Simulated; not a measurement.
# Si2Tm2Cu2, r2SCAN: a self-consistent calculation at fixed positions

Program: an electronic-structure code (development build), plane waves with its own PAW datasets. The cell is disordered. It was generated, and needn't be a real material.

## Input

Lengths are in Å, energies in eV and positions fractional. Keys for the starting density, mixing and convergence are left out.

```yaml
crystal:
  lattice:
    - [4.489061, -1.56473, -0.736856]
    - [1.161421, 4.677914, 0.718887]
    - [0.108173, 0.992331, 5.447958]
  atoms:
    - { symbol: Si, position: [0.980762, 0.030909, 0.041572] }
    - { symbol: Si, position: [0.604425, 0.158853, 0.511049] }
    - { symbol: Tm, position: [0.482213, 0.722063, 0.146175] }
    - { symbol: Tm, position: [0.885999, 0.613122, 0.787954] }
    - { symbol: Cu, position: [0.339604, 0.275827, 0.785968] }
    - { symbol: Cu, position: [0.005373, 0.447304, 0.363815] }
kpoints:
  mp_grid: { grid: [4, 4, 4], shift: [0.5, 0.5, 0.5] }
magnetization:
  spin_polarized: false
scf:
  occupations: { method: methfessel_paxton, width: 0.2125 }
  lower_state_search: standard
hamiltonian:
  pseudopotentials: { kind: paw }
  xc: r2scan
basis:
  ecutwfc: 500
```

## Result

- Free energy: -40384.0981 eV per cell, -6730.6830 eV per atom (its zero depends on the PAW datasets)
- Energy extrapolated to zero smearing: -40384.0857 eV per cell
- Valence electrons: 92
- k-points at the start of the run: 32
- Spin: not polarised

Electrons near each atom are the smooth valence density's integral over a sphere (radii in Å: Si 1.40, Tm 1.40, Cu 1.40). The spheres may overlap, only waves up to 11 Å⁻¹ are summed, and the values aren't ionic charges.

| Atom | Electrons |
|---|---|
| Si 1 | 3.29 |
| Si 2 | 3.20 |
| Tm 3 | 21.00 |
| Tm 4 | 20.99 |
| Cu 5 | 18.64 |
| Cu 6 | 18.58 |

Long-wave Fourier components of the smooth valence density, as its integral over the cell times exp(-iG·r), in electrons:

| h k l | d, Å | Re | Im |
|---|---|---|---|
| 0 0 1 | 5.173 | 9.13 | 6.77 |
| 1 0 0 | 4.715 | 3.78 | -2.59 |
| 0 1 0 | 4.607 | -32.8 | 6.67 |
| 0 1 1 | 4.129 | 19.7 | 12.7 |
| 1 0 -1 | 3.810 | -16.5 | -8.11 |
| 1 -1 -1 | 3.428 | -24.3 | -18.8 |
| 1 -1 0 | 3.390 | -1.55 | -0.41 |
| 1 0 1 | 3.231 | -16.1 | 3.66 |
| 1 1 0 | 3.208 | -35.9 | -9.05 |
| 0 1 -1 | 3.011 | -8.28 | 14.0 |
| 1 1 1 | 2.861 | -17.7 | -23.7 |
| 0 1 2 | 2.627 | 34.9 | -16.8 |
| 1 1 -1 | 2.609 | 28.5 | 13.2 |
| 0 0 2 | 2.587 | -29.4 | 11.6 |

This state isn't known to be the ground state.
